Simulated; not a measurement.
# V2Na2Te2, HSE06: a self-consistent calculation at fixed positions

Program: an electronic-structure code (development build), plane waves with its own PAW datasets. The cell is a known structure type with other elements put in, at an estimated volume. It was generated, and needn't be a real material.

## Input

Lengths are in Å, energies in eV and positions fractional. Keys for the starting density, mixing and convergence are left out.

```yaml
crystal:
  lattice:
    - [4.392579, 0.0, 0.0]
    - [0.0, 4.392579, 0.0]
    - [0.0, 0.0, 7.130419]
  atoms:
    - { symbol: V, position: [0.75, 0.25, 0.5], spin: 2.0 }
    - { symbol: V, position: [0.25, 0.75, 0.5], spin: -2.0 }
    - { symbol: Na, position: [0.25, 0.25, 0.166], spin: 0.0 }
    - { symbol: Na, position: [0.75, 0.75, 0.834], spin: 0.0 }
    - { symbol: Te, position: [0.25, 0.25, 0.723], spin: 0.0 }
    - { symbol: Te, position: [0.75, 0.75, 0.277], spin: 0.0 }
kpoints:
  mp_grid: { grid: [4, 4, 3], shift: [0, 0, 0] }
magnetization:
  spin_polarized: true
scf:
  occupations: { method: fermi_dirac, width: 0.1337 }
hamiltonian:
  pseudopotentials: { kind: paw }
  xc: hse06
basis:
  ecutwfc: 420
```

## Result

- Free energy: -22767.1881 eV per cell, -3794.5314 eV per atom (its zero depends on the PAW datasets)
- Energy extrapolated to zero smearing: -22767.1243 eV per cell
- Valence electrons: 76
- k-points at the start of the run: 12
- Spin: collinear
- Total spin moment of the cell: about 0.0 μB

Electrons near each atom are the smooth valence density's integral over a sphere (radii in Å: V 1.40, Na 1.40, Te 1.40). The spheres may overlap, only waves up to 11 Å⁻¹ are summed, and the values aren't ionic charges. The spin moments are the program's own, from other spheres that don't overlap.

| Atom | Electrons | Spin moment, μB |
|---|---|---|
| V 1 | 12.11 | 2.59 |
| V 2 | 12.11 | -2.59 |
| Na 3 | 8.31 | 0.00 |
| Na 4 | 8.31 | 0.00 |
| Te 5 | 14.33 | 0.00 |
| Te 6 | 14.33 | 0.00 |

Long-wave Fourier components of the smooth valence density, as its integral over the cell times exp(-iG·r), in electrons:

| h k l | d, Å | Re | Im |
|---|---|---|---|
| 0 0 1 | 7.130 | -20.3 | 0.00 |
| 0 1 1 | 3.740 | 9.47 | 0.00 |
| 0 1 -1 | 3.740 | -9.47 | 0.00 |
| 1 0 1 | 3.740 | 9.47 | 0.00 |
| 1 0 -1 | 3.740 | -9.47 | 0.00 |
| 0 0 2 | 3.565 | -8.63 | 0.00 |
| 1 1 0 | 3.106 | -15.8 | 0.00 |
| 1 -1 0 | 3.106 | 15.8 | 0.00 |
| 1 1 1 | 2.848 | -19.7 | 0.00 |
| 1 1 -1 | 2.848 | -19.7 | 0.00 |
| 1 -1 1 | 2.848 | 19.7 | 0.00 |
| 1 -1 -1 | 2.848 | 19.7 | 0.00 |
| 0 1 2 | 2.768 | -16.9 | 0.00 |
| 0 1 -2 | 2.768 | 16.9 | 0.00 |

This state isn't known to be the ground state.
